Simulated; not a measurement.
# FeHo6Bi2, PBE: a self-consistent calculation at fixed positions

Program: an electronic-structure code (development build), plane waves with its own PAW datasets. The cell matches entry 1531866 of the Crystallography Open Database, at 0.962 times its volume per atom.

## Input

Lengths are in Å, energies in eV and positions fractional. Keys for the starting density, mixing and convergence are left out.

```yaml
crystal:
  lattice:
    - [8.10619093, 0.0, 0.0]
    - [-4.05309547, 7.02017059, 0.0]
    - [0.0, 0.0, 4.10589971]
  atoms:
    - { symbol: Fe, position: [0.0, 0.0, 0.5], spin: 4.0 }
    - { symbol: Ho, position: [0.235, 0.0, 0.0], spin: -4.0 }
    - { symbol: Ho, position: [0.765, 0.765, 0.0], spin: 4.0 }
    - { symbol: Ho, position: [0.0, 0.235, 0.0], spin: -4.0 }
    - { symbol: Ho, position: [0.601, 0.0, 0.5], spin: 4.0 }
    - { symbol: Ho, position: [0.399, 0.399, 0.5], spin: -4.0 }
    - { symbol: Ho, position: [0.0, 0.601, 0.5], spin: 4.0 }
    - { symbol: Bi, position: [0.3333, 0.6667, 0.0] }
    - { symbol: Bi, position: [0.6667, 0.3333, 0.0] }
kpoints:
  mp_grid: { grid: [3, 3, 5], shift: [0.0, 0.0, 0.5] }
magnetization:
  spin_polarized: true
scf:
  occupations: { method: fermi_dirac, width: 0.013 }
hamiltonian:
  pseudopotentials: { kind: paw }
  xc: pbe
basis:
  ecutwfc: 420
```

## Result

- Free energy: -97192.4529 eV per cell, -10799.1614 eV per atom (its zero depends on the PAW datasets)
- Energy extrapolated to zero smearing: -97192.4452 eV per cell
- Valence electrons: 172
- k-points at the start of the run: 23 (the crystal's symmetry wasn't imposed)
- Spin: collinear
- Total spin moment of the cell: about -0.1 μB

Electrons near each atom are the smooth valence density's integral over a sphere (radii in Å: Fe 1.40, Ho 1.40, Bi 1.40). The spheres may overlap, only waves up to 11 Å⁻¹ are summed, and the values aren't ionic charges. The spin moments are the program's own, from other spheres that don't overlap.

| Atom | Electrons | Spin moment, μB |
|---|---|---|
| Fe 1 | 15.66 | 1.20 |
| Ho 2 | 18.98 | -3.75 |
| Ho 3 | 18.97 | 3.62 |
| Ho 4 | 18.98 | -3.74 |
| Ho 5 | 18.90 | 3.47 |
| Ho 6 | 18.91 | -3.60 |
| Ho 7 | 18.90 | 3.46 |
| Bi 8 | 13.13 | -0.01 |
| Bi 9 | 13.13 | -0.01 |

Long-wave Fourier components of the smooth valence density, as its integral over the cell times exp(-iG·r), in electrons:

| h k l | d, Å | Re | Im |
|---|---|---|---|
| 0 1 0 | 7.020 | 12.9 | 0.00 |
| 1 -1 0 | 7.020 | 12.9 | 0.00 |
| 1 0 0 | 7.020 | 12.9 | -0.01 |
| 0 0 1 | 4.106 | 7.50 | 0.00 |
| 1 -2 0 | 4.053 | 0.26 | 5.45 |
| 1 1 0 | 4.053 | 0.26 | 5.45 |
| 2 -1 0 | 4.053 | 0.26 | -5.45 |
| 0 1 1 | 3.544 | 5.03 | -0.02 |
| 0 1 -1 | 3.544 | 5.03 | -0.02 |
| 1 -1 1 | 3.544 | 5.01 | 0.00 |
| 1 -1 -1 | 3.544 | 5.01 | 0.00 |
| 1 0 1 | 3.544 | 5.03 | -0.01 |
| 1 0 -1 | 3.544 | 5.03 | -0.01 |
| 0 2 0 | 3.510 | 12.5 | 0.01 |

A later search on this cell and these settings reached a state 8.5 meV per atom lower, so the state above isn't the ground state. An open f shell has many self-consistent states, and a run often ends in a higher one.
